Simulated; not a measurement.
# Ge2Dy, a composed functional: a self-consistent calculation at fixed positions

Program: an electronic-structure code (development build), plane waves with its own PAW datasets. The cell is a known structure type with other elements put in, at an estimated volume. It was generated, and needn't be a real material.

## Input

Lengths are in Å, energies in eV and positions fractional. Keys for the starting density, mixing and convergence are left out.

```yaml
crystal:
  lattice:
    - [0.0, 3.006121, 3.006121]
    - [3.006121, 0.0, 3.006121]
    - [3.006121, 3.006121, 0.0]
  atoms:
    - { symbol: Ge, position: [0.25, 0.25, 0.25] }
    - { symbol: Ge, position: [0.75, 0.75, 0.75] }
    - { symbol: Dy, position: [0.0, 0.0, 0.0] }
kpoints:
  mp_grid: { grid: [3, 3, 3], shift: [0, 0, 0] }
magnetization:
  spin_polarized: false
scf:
  occupations: { method: fermi_dirac }
hamiltonian:
  pseudopotentials: { kind: paw }
  xc:
    exchange: hjs_pbesol
    correlation: pbesol
    exx: { coeff: 0.217, omega: 0.239 }
basis:
  ecutwfc: 420
```

## Result

The hybrid ran on the mesh above. Its free energy and density were then corrected to a 5×5×5 mesh, by adding the change that a PBEsol run showed between the two meshes.

- Free energy: -19043.9614 eV per cell, -6347.9871 eV per atom (its zero depends on the PAW datasets)
- Valence electrons: 48
- Spin: not polarised

Electrons near each atom are the smooth valence density's integral over a sphere (radii in Å: Ge 1.40, Dy 1.40). The spheres may overlap, only waves up to 11 Å⁻¹ are summed, and the values aren't ionic charges.

| Atom | Electrons |
|---|---|
| Ge 1 | 13.22 |
| Ge 2 | 13.22 |
| Dy 3 | 18.73 |

Long-wave Fourier components of the smooth valence density, as its integral over the cell times exp(-iG·r), in electrons:

| h k l | d, Å | Re | Im |
|---|---|---|---|
| 0 0 1 | 3.471 | 14.0 | 0.00 |
| 0 1 0 | 3.471 | 14.0 | 0.00 |
| 1 0 0 | 3.471 | 14.0 | 0.00 |
| 1 1 1 | 3.471 | 14.0 | 0.00 |
| 0 1 1 | 3.006 | -6.62 | 0.00 |
| 1 0 1 | 3.006 | -6.62 | 0.00 |
| 1 1 0 | 3.006 | -6.58 | 0.00 |
| 0 1 -1 | 2.126 | 24.6 | 0.00 |
| 1 0 -1 | 2.126 | 24.6 | 0.00 |
| 1 1 2 | 2.126 | 24.5 | 0.00 |
| 1 2 1 | 2.126 | 24.6 | 0.00 |
| 1 -1 0 | 2.126 | 24.5 | 0.00 |
| 2 1 1 | 2.126 | 24.6 | 0.00 |
| 0 1 2 | 1.813 | 7.51 | 0.00 |

A later search on this cell and these settings reached a state 228 meV per atom lower, so the state above isn't the ground state.
